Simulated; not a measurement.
# Ni3Y3In3, a composed functional: a self-consistent calculation at fixed positions

Program: an electronic-structure code (development build), plane waves with its own PAW datasets. The cell is a known structure type with other elements put in, at an estimated volume. It was generated, and needn't be a real material.

## Input

Lengths are in Å, energies in eV and positions fractional. Keys for the starting density, mixing and convergence are left out.

```yaml
crystal:
  lattice:
    - [7.544775, 0.0, 0.0]
    - [-3.772388, 6.533971, 0.0]
    - [0.0, 0.0, 3.77787]
  atoms:
    - { symbol: Ni, position: [0.3333, 0.6667, 0.0] }
    - { symbol: Ni, position: [0.6667, 0.3333, 0.0] }
    - { symbol: "Y", position: [0.585, 0.0, 0.5] }
    - { symbol: "Y", position: [0.415, 0.415, 0.5] }
    - { symbol: "Y", position: [0.0, 0.585, 0.5] }
    - { symbol: Ni, position: [0.0, 0.0, 0.5] }
    - { symbol: In, position: [0.245, 0.0, 0.0] }
    - { symbol: In, position: [0.755, 0.755, 0.0] }
    - { symbol: In, position: [0.0, 0.245, 0.0] }
kpoints:
  mp_grid: { grid: [2, 2, 3], shift: [0, 0, 0] }
magnetization:
  spin_polarized: false
scf:
  occupations: { method: gaussian, width: 0.0824 }
hamiltonian:
  pseudopotentials: { kind: paw }
  xc:
    exchange: pbe
    correlation: pbe
    exx: [{ coeff: 0.186, omega: 0.59 }, { coeff: 0.089 }]
basis:
  ecutwfc: 420
```

## Result

The hybrid ran on the mesh above. Its free energy and density were then corrected to a 3×3×5 mesh, by adding the change that a PBE run showed between the two meshes.

- Free energy: -45872.1483 eV per cell, -5096.9054 eV per atom (its zero depends on the PAW datasets)
- Valence electrons: 126
- k-points at the start of the run: 6
- Spin: not polarised

Electrons near each atom are the smooth valence density's integral over a sphere (radii in Å: Ni 1.38, Y 1.40, In 1.40). The spheres may overlap, only waves up to 11 Å⁻¹ are summed, and the values aren't ionic charges.

| Atom | Electrons |
|---|---|
| Ni 1 | 17.57 |
| Ni 2 | 17.57 |
| Y 3 | 8.81 |
| Y 4 | 8.81 |
| Y 5 | 8.81 |
| Ni 6 | 17.80 |
| In 7 | 11.63 |
| In 8 | 11.63 |
| In 9 | 11.63 |

Long-wave Fourier components of the smooth valence density, as its integral over the cell times exp(-iG·r), in electrons:

| h k l | d, Å | Re | Im |
|---|---|---|---|
| 1 0 0 | 6.534 | 5.57 | 0.00 |
| 0 1 0 | 6.534 | 5.57 | 0.00 |
| 1 -1 0 | 6.534 | 5.55 | 0.00 |
| 0 0 1 | 3.778 | 22.5 | 0.00 |
| 1 1 0 | 3.772 | 28.5 | -5.08 |
| 2 -1 0 | 3.772 | 28.5 | 5.08 |
| 1 -2 0 | 3.772 | 28.5 | -5.08 |
| 0 1 1 | 3.271 | -15.8 | 0.00 |
| 0 1 -1 | 3.271 | -15.8 | 0.00 |
| 1 0 1 | 3.271 | -15.8 | 0.00 |
| 1 0 -1 | 3.271 | -15.8 | 0.00 |
| 1 -1 1 | 3.271 | -15.8 | 0.00 |
| 1 -1 -1 | 3.271 | -15.8 | 0.00 |
| 2 0 0 | 3.267 | 3.10 | 0.00 |

This state isn't known to be the ground state.
